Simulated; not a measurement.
# PtBr6, B3LYP: a self-consistent calculation at fixed positions

Program: an electronic-structure code (development build), plane waves with its own PAW datasets. The system is an isolated atom, molecule or cluster in a periodic box.

## Input

Lengths are in Å, energies in eV and positions fractional. Keys for the starting density, mixing and convergence are left out.

```yaml
crystal:
  lattice:
    - [15.318489, 0.0, 0.0]
    - [0.0, 15.318489, 0.0]
    - [0.0, 0.0, 15.318489]
  atoms:
    - { symbol: Pt, position: [0.5, 0.5, 0.5] }
    - { symbol: Br, position: [0.656026338, 0.5, 0.5] }
    - { symbol: Br, position: [0.5, 0.656026338, 0.5] }
    - { symbol: Br, position: [0.343973662, 0.5, 0.5] }
    - { symbol: Br, position: [0.5, 0.343973662, 0.5] }
    - { symbol: Br, position: [0.5, 0.5, 0.656026338] }
    - { symbol: Br, position: [0.5, 0.5, 0.343973662] }
kpoints:
  mp_grid: { grid: [1, 1, 1], shift: [0, 0, 0] }
magnetization:
  spin_polarized: false
scf:
  occupations: { method: fermi_dirac }
hamiltonian:
  pseudopotentials: { kind: paw }
  xc: b3lyp
basis:
  ecutwfc: 420
```

## Result

- Free energy: -29299.6838 eV per cell, -4185.6691 eV per atom (its zero depends on the PAW datasets)
- Valence electrons: 60
- Spin: not polarised

Electrons near each atom are the smooth valence density's integral over a sphere (radii in Å: Pt 1.40, Br 1.40). The spheres may overlap, only waves up to 11 Å⁻¹ are summed, and the values aren't ionic charges.

| Atom | Electrons |
|---|---|
| Pt 1 | 17.35 |
| Br 2 | 6.02 |
| Br 3 | 6.02 |
| Br 4 | 6.02 |
| Br 5 | 6.02 |
| Br 6 | 6.02 |
| Br 7 | 6.02 |

Long-wave Fourier components of the smooth valence density, as its integral over the cell times exp(-iG·r), in electrons:

| h k l | d, Å | Re | Im |
|---|---|---|---|
| 0 0 1 | 15.319 | -52.1 | 0.00 |
| 0 1 0 | 15.319 | -52.1 | 0.00 |
| 1 0 0 | 15.319 | -52.1 | 0.00 |
| 0 1 1 | 10.832 | 44.8 | 0.00 |
| 0 1 -1 | 10.832 | 44.7 | 0.00 |
| 1 0 1 | 10.832 | 44.8 | 0.00 |
| 1 0 -1 | 10.832 | 44.7 | 0.00 |
| 1 1 0 | 10.832 | 44.7 | 0.00 |
| 1 -1 0 | 10.832 | 44.8 | 0.00 |
| 1 1 1 | 8.844 | -37.8 | 0.00 |
| 1 1 -1 | 8.844 | -37.8 | 0.00 |
| 1 -1 1 | 8.844 | -37.8 | 0.00 |
| 1 -1 -1 | 8.844 | -37.8 | 0.00 |
| 0 0 2 | 7.659 | 36.0 | 0.00 |

This state isn't known to be the ground state.
